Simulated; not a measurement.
# Bi2Pt, PBEsol with spin-orbit coupling: a self-consistent calculation at fixed positions

Program: an electronic-structure code (development build), plane waves with its own PAW datasets. The cell is a known structure type with other elements put in, then strained and with its atoms displaced. It was generated, and needn't be a real material.

## Input

Lengths are in Å, energies in eV and positions fractional. Keys for the starting density, mixing and convergence are left out.

```yaml
crystal:
  lattice:
    - [5.09304, -0.012066, 0.003175]
    - [-0.012066, 5.083913, -0.00734]
    - [0.001973, -0.004562, 3.163625]
  atoms:
    - { symbol: Bi, position: [0.957581, 0.489595, 0.434965] }
    - { symbol: Bi, position: [0.440351, 0.977446, 0.498805] }
    - { symbol: Pt, position: [0.071922, 0.989906, 0.061599] }
kpoints:
  mp_grid: { grid: [4, 4, 6], shift: [0.5, 0.0, 0.5] }
magnetization:
  noncollinear: true
  spin_orbit: true
scf:
  occupations: { method: fermi_dirac }
hamiltonian:
  pseudopotentials: { kind: paw_fr }
  xc: pbesol
basis:
  ecutwfc: 420
```

## Result

- Free energy: -36981.8798 eV per cell, -12327.2933 eV per atom (its zero depends on the PAW datasets)
- Energy extrapolated to zero smearing: -36981.8486 eV per cell
- Valence electrons: 48
- k-points at the start of the run: 48
- Spin: spinor wavefunctions, with every site's spin moment under 0.01 μB

Electrons near each atom are the smooth valence density's integral over a sphere (radii in Å: Bi 1.40, Pt 1.40). The spheres may overlap, only waves up to 11 Å⁻¹ are summed, and the values aren't ionic charges.

| Atom | Electrons |
|---|---|
| Bi 1 | 12.86 |
| Bi 2 | 13.16 |
| Pt 3 | 17.23 |

Long-wave Fourier components of the smooth valence density, as its integral over the cell times exp(-iG·r), in electrons:

| h k l | d, Å | Re | Im |
|---|---|---|---|
| 1 0 0 | 5.093 | 13.8 | -7.73 |
| 0 1 0 | 5.084 | 14.8 | 1.83 |
| 1 -1 0 | 3.607 | -7.37 | -10.3 |
| 1 1 0 | 3.590 | -5.36 | -12.4 |
| 0 0 1 | 3.164 | -5.43 | -7.69 |
| 0 1 -1 | 2.689 | 8.36 | 1.00 |
| 1 0 1 | 2.689 | 7.43 | -9.09 |
| 1 0 -1 | 2.686 | 9.28 | 2.77 |
| 0 1 1 | 2.683 | 8.45 | -1.00 |
| 2 0 0 | 2.546 | 15.8 | 0.37 |
| 0 2 0 | 2.542 | 21.6 | 3.81 |
| 1 -1 1 | 2.382 | 15.6 | -1.90 |
| 1 -1 -1 | 2.375 | 19.7 | -0.99 |
| 1 1 -1 | 2.375 | 19.3 | 2.38 |

This state isn't known to be the ground state.
